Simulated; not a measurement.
# MnBi2Te4, PBE: a self-consistent calculation at fixed positions

Program: an electronic-structure code (development build), plane waves with its own PAW datasets. The cell matches entry 7210230 of the Crystallography Open Database, at 1.005 times its volume per atom.

## Input

Lengths are in Å, energies in eV and positions fractional. Keys for the starting density, mixing and convergence are left out.

```yaml
crystal:
  lattice:
    - [2.170199, 3.758891, 0.0]
    - [-2.170199, 3.758891, 0.0]
    - [0.0, -2.505927, 13.657848]
  atoms:
    - { symbol: Mn, position: [0.0, 0.0, 0.0] }
    - { symbol: Bi, position: [0.4249, 0.4249, 0.2747] }
    - { symbol: Bi, position: [0.5751, 0.5751, 0.7253] }
    - { symbol: Te, position: [0.1333, 0.1333, 0.3999] }
    - { symbol: Te, position: [0.8667, 0.8667, 0.6001] }
    - { symbol: Te, position: [0.2944, 0.2944, 0.8832] }
    - { symbol: Te, position: [0.7056, 0.7056, 0.1168] }
kpoints:
  mp_grid: { grid: [5, 5, 2], shift: [0.5, 0.5, 0.5] }
magnetization:
  spin_polarized: false
scf:
  occupations: { method: fermi_dirac }
  lower_state_search: "off"
hamiltonian:
  pseudopotentials: { kind: paw }
  xc: pbe
basis:
  ecutwfc: 420
```

## Result

- Free energy: -56610.6498 eV per cell, -8087.2357 eV per atom (its zero depends on the PAW datasets)
- Energy extrapolated to zero smearing: -56610.4759 eV per cell
- Valence electrons: 109
- k-points at the start of the run: 15
- Spin: not polarised

Electrons near each atom are the smooth valence density's integral over a sphere (radii in Å: Mn 1.40, Bi 1.40, Te 1.40). The spheres may overlap, only waves up to 11 Å⁻¹ are summed, and the values aren't ionic charges.

| Atom | Electrons |
|---|---|
| Mn 1 | 13.95 |
| Bi 2 | 12.69 |
| Bi 3 | 12.69 |
| Te 4 | 14.05 |
| Te 5 | 14.05 |
| Te 6 | 14.03 |
| Te 7 | 14.03 |

Long-wave Fourier components of the smooth valence density, as its integral over the cell times exp(-iG·r), in electrons:

| h k l | d, Å | Re | Im |
|---|---|---|---|
| 0 0 1 | 13.658 | 8.21 | 0.00 |
| 0 0 2 | 6.829 | 0.93 | 0.00 |
| 0 0 3 | 4.553 | 15.4 | 0.00 |
| 1 1 -1 | 3.743 | 3.32 | 0.00 |
| 0 1 0 | 3.743 | 3.32 | 0.00 |
| 1 0 0 | 3.743 | 3.32 | 0.00 |
| 1 1 0 | 3.697 | 1.78 | 0.00 |
| 0 1 -1 | 3.697 | 1.78 | 0.00 |
| 1 0 -1 | 3.697 | 1.78 | 0.00 |
| 1 1 -2 | 3.529 | -5.86 | 0.00 |
| 0 1 1 | 3.529 | -5.86 | 0.00 |
| 1 0 1 | 3.529 | -5.86 | 0.00 |
| 1 1 1 | 3.417 | -7.19 | 0.00 |
| 0 1 -2 | 3.417 | -7.19 | 0.00 |

This state isn't known to be the ground state.
